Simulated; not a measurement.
# Fe2Ge2Pr, PBE: a self-consistent calculation at fixed positions

Program: an electronic-structure code (development build), plane waves with its own PAW datasets. The cell is disordered. It was generated, and needn't be a real material.

## Input

Lengths are in Å, energies in eV and positions fractional. Keys for the starting density, mixing and convergence are left out.

```yaml
crystal:
  lattice:
    - [4.311046, 0.027831, 0.172553]
    - [-0.304252, 5.207266, 0.239356]
    - [-1.164644, 0.100197, 3.836445]
  atoms:
    - { symbol: Fe, position: [0.707763, 0.383134, 0.202681] }
    - { symbol: Fe, position: [0.377933, 0.75957, 0.184438] }
    - { symbol: Ge, position: [0.047724, 0.647528, 0.612577] }
    - { symbol: Ge, position: [0.86354, 0.952808, 0.034794] }
    - { symbol: Pr, position: [0.290798, 0.156993, 0.615437] }
kpoints:
  mp_grid: { grid: [4, 4, 5], shift: [0.5, 0.0, 0.5] }
magnetization:
  spin_polarized: false
scf:
  occupations: { method: fermi_dirac }
  lower_state_search: "off"
hamiltonian:
  pseudopotentials: { kind: paw }
  xc: pbe
basis:
  ecutwfc: 420
```

## Result

- Free energy: -24483.8289 eV per cell, -4896.7658 eV per atom (its zero depends on the PAW datasets)
- Energy extrapolated to zero smearing: -24483.6293 eV per cell
- Valence electrons: 73
- k-points at the start of the run: 40
- Spin: not polarised

Electrons near each atom are the smooth valence density's integral over a sphere (radii in Å: Fe 1.40, Ge 1.40, Pr 1.40). The spheres may overlap, only waves up to 11 Å⁻¹ are summed, and the values aren't ionic charges.

| Atom | Electrons |
|---|---|
| Fe 1 | 15.60 |
| Fe 2 | 15.84 |
| Ge 3 | 13.14 |
| Ge 4 | 13.24 |
| Pr 5 | 10.64 |

Long-wave Fourier components of the smooth valence density, as the integral over the cell of the density times exp(-iG·r), in electrons:

| h k l | d, Å | Re | Im |
|---|---|---|---|
| 0 1 0 | 5.200 | -0.07 | 9.90 |
| 1 0 0 | 4.174 | 3.03 | 0.90 |
| 0 0 1 | 3.870 | 5.65 | -14.5 |
| 1 -1 0 | 3.303 | -9.81 | -7.87 |
| 1 0 -1 | 3.273 | -15.2 | -0.40 |
| 0 1 1 | 3.224 | 11.3 | 7.16 |
| 1 1 0 | 3.209 | 12.7 | 1.07 |
| 0 1 -1 | 2.998 | 7.24 | -1.03 |
| 1 -1 -1 | 2.885 | 1.57 | 4.22 |
| 1 1 -1 | 2.667 | 30.1 | 18.3 |
| 0 2 0 | 2.600 | -6.08 | 4.12 |
| 1 0 1 | 2.540 | 4.95 | 24.2 |
| 1 1 1 | 2.312 | -1.62 | -20.1 |
| 1 -1 1 | 2.255 | 9.23 | 15.8 |

This state isn't known to be the ground state. Spin polarisation was switched off, and a magnetic state may lie much lower.
